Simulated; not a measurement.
# Li2Be2Si2C6, r2SCAN: a self-consistent calculation at fixed positions

Program: an electronic-structure code (development build), plane waves with its own PAW datasets. The cell is a known structure type with other elements put in, at an estimated volume. It was generated, and needn't be a real material.

## Input

Lengths are in Å, energies in eV and positions fractional. Keys for the starting density, mixing and convergence are left out.

```yaml
crystal:
  lattice:
    - [4.851035, 0.0, 0.0]
    - [2.380835, 4.298671, 0.0]
    - [1.908923, 1.564307, 5.666588]
  atoms:
    - { symbol: Li, position: [0.7419, 0.1288, 0.1632] }
    - { symbol: Li, position: [0.2581, 0.8712, 0.8368] }
    - { symbol: Be, position: [0.3572, 0.7275, 0.3424] }
    - { symbol: Be, position: [0.6428, 0.2725, 0.6576] }
    - { symbol: Si, position: [0.0705, 0.403, 0.2692] }
    - { symbol: Si, position: [0.9295, 0.597, 0.7308] }
    - { symbol: C, position: [0.1246, 0.688, 0.20826] }
    - { symbol: C, position: [0.8754, 0.312, 0.79174] }
    - { symbol: C, position: [0.3294, 0.0983, 0.2598] }
    - { symbol: C, position: [0.6706, 0.9017, 0.7402] }
    - { symbol: C, position: [0.2565, 0.5768, 0.66029] }
    - { symbol: C, position: [0.7435, 0.4232, 0.33971] }
kpoints:
  mp_grid: { grid: [4, 4, 3], shift: [0.5, 0.0, 0.0] }
magnetization:
  spin_polarized: false
scf:
  occupations: { method: fermi_dirac, width: 0.0525 }
  lower_state_search: "off"
hamiltonian:
  pseudopotentials: { kind: paw }
  xc: r2scan
basis:
  ecutwfc: 500
```

## Result

- Free energy: -3352.5339 eV per cell, -279.3778 eV per atom (its zero depends on the PAW datasets)
- Energy extrapolated to zero smearing: -3352.4966 eV per cell
- Valence electrons: 42
- k-points at the start of the run: 24
- Spin: not polarised

Electrons near each atom are the smooth valence density's integral over a sphere (radii in Å: Li 1.40, Be 1.31, Si 1.40, C 1.06). The spheres may overlap, only waves up to 11 Å⁻¹ are summed, and the values aren't ionic charges.

| Atom | Electrons |
|---|---|
| Li 1 | 3.36 |
| Li 2 | 3.36 |
| Be 3 | 3.49 |
| Be 4 | 3.49 |
| Si 5 | 7.12 |
| Si 6 | 7.12 |
| C 7 | 4.12 |
| C 8 | 4.12 |
| C 9 | 4.12 |
| C 10 | 4.12 |
| C 11 | 4.11 |
| C 12 | 4.11 |

Long-wave Fourier components of the smooth valence density, as its integral over the cell times exp(-iG·r), in electrons:

| h k l | d, Å | Re | Im |
|---|---|---|---|
| 0 0 1 | 5.667 | -1.96 | 0.00 |
| 1 0 0 | 4.190 | 3.32 | 0.00 |
| 0 1 0 | 4.144 | -3.33 | 0.00 |
| 1 1 1 | 4.014 | -0.16 | 0.00 |
| 0 1 1 | 3.872 | 0.44 | 0.00 |
| 1 1 0 | 3.865 | 0.85 | 0.00 |
| 1 0 1 | 3.658 | -1.82 | 0.00 |
| 1 0 -1 | 3.139 | 3.70 | 0.00 |
| 0 1 -1 | 2.987 | 6.15 | 0.00 |
| 1 1 2 | 2.894 | 11.4 | 0.00 |
| 0 0 2 | 2.833 | -14.7 | 0.00 |
| 1 1 -1 | 2.730 | 0.32 | 0.00 |
| 0 1 2 | 2.697 | 1.31 | 0.00 |
| 1 0 2 | 2.542 | -2.33 | 0.00 |

This state isn't known to be the ground state.
